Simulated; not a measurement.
# PbHg, PBE: a self-consistent calculation at fixed positions

Program: an electronic-structure code (development build), plane waves with its own PAW datasets. The cell is a known structure type with other elements put in, then strained and with its atoms displaced. It was generated, and needn't be a real material.

## Input

Lengths are in Å, energies in eV and positions fractional. Keys for the starting density, mixing and convergence are left out.

```yaml
crystal:
  lattice:
    - [3.755775, 0.042137, -0.050036]
    - [0.042137, 3.84066, -0.01251]
    - [-0.050036, -0.01251, 3.797381]
  atoms:
    - { symbol: Pb, position: [0.649547, 0.45808, 0.552882] }
    - { symbol: Hg, position: [0.061435, 0.003416, 0.023782] }
kpoints:
  mp_grid: { grid: [5, 5, 5], shift: [0.5, 0.5, 0.0] }
magnetization:
  spin_polarized: false
scf:
  occupations: { method: fermi_dirac, width: 0.022 }
  lower_state_search: "off"
hamiltonian:
  pseudopotentials: { kind: paw }
  xc: pbe
basis:
  ecutwfc: 420
```

## Result

- Free energy: -25719.6542 eV per cell, -12859.8271 eV per atom (its zero depends on the PAW datasets)
- Energy extrapolated to zero smearing: -25719.6526 eV per cell
- Valence electrons: 34
- k-points at the start of the run: 63
- Spin: not polarised

Electrons near each atom are the smooth valence density's integral over a sphere (radii in Å: Pb 1.40, Hg 1.40). The spheres may overlap, only waves up to 11 Å⁻¹ are summed, and the values aren't ionic charges.

| Atom | Electrons |
|---|---|
| Pb 1 | 11.95 |
| Hg 2 | 18.58 |

Long-wave Fourier components of the smooth valence density, as its integral over the cell times exp(-iG·r), in electrons:

| h k l | d, Å | Re | Im |
|---|---|---|---|
| 0 1 0 | 3.840 | 5.89 | -2.72 |
| 0 0 1 | 3.796 | 5.89 | 0.80 |
| 1 0 0 | 3.754 | 8.18 | 1.82 |
| 1 1 0 | 2.715 | 15.7 | -8.68 |
| 0 1 -1 | 2.708 | 16.8 | 5.16 |
| 1 0 -1 | 2.705 | 16.5 | -6.44 |
| 0 1 1 | 2.692 | 17.7 | -2.38 |
| 1 -1 0 | 2.655 | 12.7 | -9.99 |
| 1 0 1 | 2.635 | 11.4 | -11.8 |
| 1 1 -1 | 2.233 | 3.96 | -0.59 |
| 1 -1 -1 | 2.191 | 5.45 | 1.92 |
| 1 1 1 | 2.184 | 4.85 | -0.46 |
| 1 -1 1 | 2.161 | 7.40 | 0.60 |
| 0 2 0 | 1.920 | 10.7 | 1.67 |

This state isn't known to be the ground state.
